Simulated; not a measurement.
# Mg2W2O8, a composed functional: a self-consistent calculation at fixed positions

Program: an electronic-structure code (development build), plane waves with its own PAW datasets. The cell is disordered. It was generated, and needn't be a real material.

## Input

Lengths are in Å, energies in eV and positions fractional. Keys for the starting density, mixing and convergence are left out.

```yaml
crystal:
  lattice:
    - [4.684132, -0.131522, -0.339588]
    - [1.103358, 5.16626, 0.343411]
    - [0.632604, -0.69428, 5.399724]
  atoms:
    - { symbol: Mg, position: [0.694261, 0.995778, 0.94291] }
    - { symbol: Mg, position: [0.979744, 0.663438, 0.248037] }
    - { symbol: W, position: [0.505733, 0.459664, 0.46083] }
    - { symbol: W, position: [0.154005, 0.138282, 0.194325] }
    - { symbol: O, position: [0.724172, 0.793181, 0.593048] }
    - { symbol: O, position: [0.097971, 0.924441, 0.560594] }
    - { symbol: O, position: [0.375633, 0.344262, 0.863913] }
    - { symbol: O, position: [0.551653, 0.611862, 0.866572] }
    - { symbol: O, position: [0.416738, 0.067482, 0.621139] }
    - { symbol: O, position: [0.099559, 0.609633, 0.847179] }
    - { symbol: O, position: [0.729883, 0.034225, 0.391845] }
    - { symbol: O, position: [0.275603, 0.874422, 0.83132] }
kpoints:
  mp_grid: { grid: [4, 4, 4], shift: [0.0, 0.5, 0.5] }
magnetization:
  spin_polarized: false
scf:
  occupations: { method: fermi_dirac }
  lower_state_search: "off"
hamiltonian:
  pseudopotentials: { kind: paw }
  xc: { exchange: slater, correlation: pbe }
basis:
  ecutwfc: 420
```

## Result

- Free energy: -28213.7874 eV per cell, -2351.1490 eV per atom (its zero depends on the PAW datasets)
- Energy extrapolated to zero smearing: -28213.6466 eV per cell
- Valence electrons: 96
- k-points at the start of the run: 32
- Spin: not polarised

Electrons near each atom are the smooth valence density's integral over a sphere (radii in Å: Mg 1.40, W 1.40, O 0.95). The spheres may overlap, only waves up to 11 Å⁻¹ are summed, and the values aren't ionic charges.

| Atom | Electrons |
|---|---|
| Mg 1 | 9.29 |
| Mg 2 | 9.38 |
| W 3 | 11.95 |
| W 4 | 12.10 |
| O 5 | 5.48 |
| O 6 | 5.41 |
| O 7 | 5.41 |
| O 8 | 5.40 |
| O 9 | 5.46 |
| O 10 | 5.39 |
| O 11 | 5.48 |
| O 12 | 5.45 |

Long-wave Fourier components of the smooth valence density, as its integral over the cell times exp(-iG·r), in electrons:

| h k l | d, Å | Re | Im |
|---|---|---|---|
| 0 0 1 | 5.469 | -3.49 | 3.56 |
| 0 1 0 | 5.206 | 9.32 | 6.90 |
| 1 0 0 | 4.618 | -5.80 | -4.66 |
| 0 1 -1 | 3.858 | 9.11 | -1.57 |
| 1 1 0 | 3.807 | -2.64 | 12.1 |
| 0 1 1 | 3.689 | -6.92 | 0.26 |
| 1 0 1 | 3.627 | 7.15 | -20.1 |
| 1 0 -1 | 3.437 | 1.95 | 11.3 |
| 1 -1 0 | 3.185 | 12.2 | -6.31 |
| 1 1 1 | 3.143 | -7.18 | 2.12 |
| 1 1 -1 | 3.107 | -5.24 | -1.51 |
| 1 -1 1 | 2.834 | -9.62 | 3.97 |
| 0 0 2 | 2.735 | -0.03 | 11.6 |
| 1 -1 -1 | 2.678 | -3.86 | 11.6 |

This state isn't known to be the ground state.
